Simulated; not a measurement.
# Co4Ti2, r2SCAN: a self-consistent calculation at fixed positions

Program: an electronic-structure code (development build), plane waves with its own PAW datasets. The cell matches entry 1525441 of the Crystallography Open Database, at 0.992 times its volume per atom.

## Input

Lengths are in Å, energies in eV and positions fractional. Keys for the starting density, mixing and convergence are left out.

```yaml
crystal:
  lattice:
    - [0.0, 3.342674, 3.342674]
    - [3.342674, 0.0, 3.342674]
    - [3.342674, 3.342674, 0.0]
  atoms:
    - { symbol: Co, position: [0.625, 0.625, 0.625] }
    - { symbol: Co, position: [0.125, 0.625, 0.625] }
    - { symbol: Co, position: [0.625, 0.625, 0.125] }
    - { symbol: Co, position: [0.625, 0.125, 0.625] }
    - { symbol: Ti, position: [0.0, 0.0, 0.0] }
    - { symbol: Ti, position: [0.25, 0.25, 0.25] }
kpoints:
  mp_grid: { grid: [5, 5, 5], shift: [0.0, 0.0, 0.0] }
magnetization:
  spin_polarized: false
scf:
  occupations: { method: fermi_dirac }
  lower_state_search: "off"
hamiltonian:
  pseudopotentials: { kind: paw }
  xc: r2scan
basis:
  ecutwfc: 500
```

## Result

- Free energy: -25535.7617 eV per cell, -4255.9603 eV per atom (its zero depends on the PAW datasets)
- Energy extrapolated to zero smearing: -25535.6250 eV per cell
- Valence electrons: 92
- k-points at the start of the run: 10
- Spin: not polarised

Electrons near each atom are the smooth valence density's integral over a sphere (radii in Å: Co 1.39, Ti 1.40). The spheres may overlap, only waves up to 11 Å⁻¹ are summed, and the values aren't ionic charges.

| Atom | Electrons |
|---|---|
| Co 1 | 17.08 |
| Co 2 | 17.08 |
| Co 3 | 17.08 |
| Co 4 | 17.08 |
| Ti 5 | 10.86 |
| Ti 6 | 10.86 |

Long-wave Fourier components of the smooth valence density, as its integral over the cell times exp(-iG·r), in electrons:

| h k l | d, Å | Re | Im |
|---|---|---|---|
| 0 0 1 | 3.860 | -11.3 | 11.3 |
| 0 1 0 | 3.860 | -11.3 | 11.3 |
| 1 0 0 | 3.860 | -11.3 | 11.3 |
| 1 1 1 | 3.860 | -11.3 | -11.3 |
| 0 1 -1 | 2.364 | 11.5 | 0.00 |
| 1 0 -1 | 2.364 | 11.5 | 0.00 |
| 1 1 2 | 2.364 | 11.5 | 0.00 |
| 1 2 1 | 2.364 | 11.5 | 0.00 |
| 1 -1 0 | 2.364 | 11.5 | 0.00 |
| 2 1 1 | 2.364 | 11.5 | 0.00 |
| 0 1 2 | 2.016 | 18.4 | 18.4 |
| 0 2 1 | 2.016 | 18.4 | 18.4 |
| 1 0 2 | 2.016 | 18.4 | 18.4 |
| 1 1 -1 | 2.016 | 18.4 | -18.4 |

This state isn't known to be the ground state.
